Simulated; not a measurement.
# Ni4Hf2, a composed functional +U: a self-consistent calculation at fixed positions

Program: an electronic-structure code (development build), plane waves with its own PAW datasets. The cell is disordered. It was generated, and needn't be a real material.

## Input

Lengths are in Å, energies in eV and positions fractional. Keys for the starting density, mixing and convergence are left out.

```yaml
crystal:
  lattice:
    - [4.200744, 0.082595, 0.520604]
    - [-0.005897, 4.306564, 0.193803]
    - [-0.438694, -0.716394, 4.552162]
  atoms:
    - { symbol: Ni, position: [0.852398, 0.887915, 0.673628] }
    - { symbol: Ni, position: [0.001488, 0.34424, 0.541458] }
    - { symbol: Ni, position: [0.530228, 0.162392, 0.431409] }
    - { symbol: Ni, position: [0.354115, 0.734851, 0.60791] }
    - { symbol: Hf, position: [0.836463, 0.640052, 0.134842] }
    - { symbol: Hf, position: [0.34938, 0.241931, 0.946311] }
kpoints:
  mp_grid: { grid: [4, 4, 4], shift: [0.0, 0.5, 0.5] }
magnetization:
  spin_polarized: false
scf:
  occupations: { method: fermi_dirac }
  lower_state_search: "off"
hamiltonian:
  pseudopotentials: { kind: paw }
  xc: { exchange: { pbe: 0.57, b88: 0.43 }, correlation: vwn5 }
  hubbard:
    projectors: all-electron-ortho-atomic
    sites: [{ species: Ni, l: d, u_eff: 6.77 }]
basis:
  ecutwfc: 420
```

## Result

- Free energy: -55124.9538 eV per cell, -9187.4923 eV per atom (its zero depends on the PAW datasets)
- Energy extrapolated to zero smearing: -55124.8758 eV per cell
- Valence electrons: 124
- k-points at the start of the run: 32
- Spin: not polarised

Electrons near each atom are the smooth valence density's integral over a sphere (radii in Å: Ni 1.38, Hf 1.40). The spheres may overlap, only waves up to 11 Å⁻¹ are summed, and the values aren't ionic charges.

| Atom | Electrons |
|---|---|
| Ni 1 | 18.48 |
| Ni 2 | 18.36 |
| Ni 3 | 18.43 |
| Ni 4 | 18.27 |
| Hf 5 | 24.11 |
| Hf 6 | 24.25 |

Eigenvalues of the Hubbard occupation matrices (for one spin):

- Ni 1 3d: 0.89 0.90 0.91 0.92 0.93
- Ni 2 3d: 0.88 0.90 0.91 0.93 0.94
- Ni 3 3d: 0.87 0.90 0.92 0.93 0.94
- Ni 4 3d: 0.88 0.90 0.92 0.93 0.94

Long-wave Fourier components of the smooth valence density, as its integral over the cell times exp(-iG·r), in electrons:

| h k l | d, Å | Re | Im |
|---|---|---|---|
| 0 0 1 | 4.599 | -15.2 | 12.6 |
| 0 1 0 | 4.283 | -2.38 | -5.40 |
| 1 0 0 | 4.231 | -1.28 | 3.81 |
| 0 1 -1 | 3.324 | -7.41 | -13.6 |
| 1 0 1 | 3.156 | 12.5 | -1.20 |
| 1 0 -1 | 3.073 | -16.3 | -3.46 |
| 1 1 0 | 3.051 | -34.0 | 15.0 |
| 0 1 1 | 2.974 | -12.2 | 11.4 |
| 1 -1 0 | 2.971 | 5.69 | -13.3 |
| 1 1 -1 | 2.615 | -15.9 | -8.14 |
| 1 -1 1 | 2.612 | 8.65 | -21.7 |
| 1 1 1 | 2.475 | -22.5 | 17.9 |
| 1 -1 -1 | 2.393 | 50.4 | -33.8 |
| 0 0 2 | 2.300 | 22.7 | -23.1 |

This state isn't known to be the ground state.
